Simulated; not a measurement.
# ZnGeLi2, PBE: a self-consistent calculation at fixed positions

Program: an electronic-structure code (development build), plane waves with its own PAW datasets. The cell matches entry 1528672 of the Crystallography Open Database, at 1.046 times its volume per atom.

## Input

Lengths are in Å, energies in eV and positions fractional. Keys for the starting density, mixing and convergence are left out.

```yaml
crystal:
  lattice:
    - [0.0, 3.103132, 3.103132]
    - [3.103132, 0.0, 3.103132]
    - [3.103132, 3.103132, 0.0]
  atoms:
    - { symbol: Zn, position: [0.75, 0.75, 0.75] }
    - { symbol: Ge, position: [0.5, 0.5, 0.5] }
    - { symbol: Li, position: [0.0, 0.0, 0.0] }
    - { symbol: Li, position: [0.25, 0.25, 0.25] }
kpoints:
  mp_grid: { grid: [5, 5, 5], shift: [0.0, 0.0, 0.0] }
magnetization:
  spin_polarized: false
scf:
  occupations: { method: fermi_dirac }
  lower_state_search: "off"
hamiltonian:
  pseudopotentials: { kind: paw }
  xc: pbe
basis:
  ecutwfc: 420
```

## Result

- Free energy: -8024.6202 eV per cell, -2006.1550 eV per atom (its zero depends on the PAW datasets)
- Energy extrapolated to zero smearing: -8024.6121 eV per cell
- Valence electrons: 32
- k-points at the start of the run: 10
- Spin: not polarised

Electrons near each atom are the smooth valence density's integral over a sphere (radii in Å: Zn 1.40, Ge 1.40, Li 1.40). The spheres may overlap, only waves up to 11 Å⁻¹ are summed, and the values aren't ionic charges.

| Atom | Electrons |
|---|---|
| Zn 1 | 11.22 |
| Ge 2 | 12.94 |
| Li 3 | 2.71 |
| Li 4 | 2.77 |

Long-wave Fourier components of the smooth valence density, as the integral over the cell of the density times exp(-iG·r), in electrons:

| h k l | d, Å | Re | Im |
|---|---|---|---|
| 0 0 1 | 3.583 | -8.65 | 7.18 |
| 0 1 0 | 3.583 | -8.65 | 7.18 |
| 1 0 0 | 3.583 | -8.65 | 7.18 |
| 1 1 1 | 3.583 | -8.65 | -7.18 |
| 0 1 1 | 3.103 | 1.29 | 0.00 |
| 1 0 1 | 3.103 | 1.29 | 0.00 |
| 1 1 0 | 3.103 | 1.29 | 0.00 |
| 1 -1 0 | 2.194 | 17.7 | 0.00 |
| 0 1 -1 | 2.194 | 17.7 | 0.00 |
| 1 0 -1 | 2.194 | 17.7 | 0.00 |
| 1 1 2 | 2.194 | 17.7 | 0.00 |
| 1 2 1 | 2.194 | 17.7 | 0.00 |
| 2 1 1 | 2.194 | 17.7 | 0.00 |
| 1 -1 1 | 1.871 | -5.40 | 4.55 |

This state isn't known to be the ground state.
